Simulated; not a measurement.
# LaP, LDA with spin-orbit coupling: a self-consistent calculation at fixed positions

Program: an electronic-structure code (development build), plane waves with its own PAW datasets. The cell is a known structure type with other elements put in, then strained and with its atoms displaced. It was generated, and needn't be a real material.

## Input

Lengths are in Å, energies in eV and positions fractional. Keys for the starting density, mixing and convergence are left out.

```yaml
crystal:
  lattice:
    - [0.003704, 2.958755, 2.959683]
    - [2.957654, 0.001157, 2.96223]
    - [2.950782, 2.95443, 0.008029]
  atoms:
    - { symbol: La, position: [0.033487, 0.00485, 0.987083] }
    - { symbol: P, position: [0.547635, 0.511415, 0.428841] }
kpoints:
  mp_grid: { grid: [5, 5, 5], shift: [0.5, 0.5, 0.5] }
magnetization:
  noncollinear: true
  spin_orbit: true
scf:
  occupations: { method: fermi_dirac }
hamiltonian:
  pseudopotentials: { kind: paw_fr }
  xc: lda
basis:
  ecutwfc: 420
```

## Result

- Free energy: -6810.2670 eV per cell, -3405.1335 eV per atom (its zero depends on the PAW datasets)
- Energy extrapolated to zero smearing: -6810.2645 eV per cell
- Valence electrons: 16
- k-points at the start of the run: 63
- Spin: spinor wavefunctions, with every site's spin moment under 0.01 μB

Electrons near each atom are the smooth valence density's integral over a sphere (radii in Å: La 1.40, P 1.39). The spheres may overlap, only waves up to 11 Å⁻¹ are summed, and the values aren't ionic charges.

| Atom | Electrons |
|---|---|
| La 1 | 8.25 |
| P 2 | 4.59 |

Long-wave Fourier components of the smooth valence density, as its integral over the cell times exp(-iG·r), in electrons:

| h k l | d, Å | Re | Im |
|---|---|---|---|
| 1 1 1 | 3.417 | 2.47 | -0.98 |
| 0 1 0 | 3.415 | 2.53 | 0.02 |
| 1 0 0 | 3.412 | 2.52 | -0.32 |
| 0 0 1 | 3.405 | 2.74 | -0.66 |
| 1 1 0 | 2.957 | 5.47 | -1.60 |
| 1 0 1 | 2.956 | 5.64 | -0.21 |
| 0 1 1 | 2.952 | 5.53 | 0.89 |
| 1 2 1 | 2.093 | 2.07 | -0.32 |
| 2 1 1 | 2.092 | 1.98 | -0.70 |
| 1 -1 0 | 2.090 | 2.04 | -0.39 |
| 0 1 -1 | 2.089 | 2.03 | -0.39 |
| 1 1 2 | 2.088 | 2.03 | 0.08 |
| 1 0 -1 | 2.086 | 1.90 | -0.76 |
| 2 2 1 | 1.785 | 0.79 | -0.33 |

This state isn't known to be the ground state.
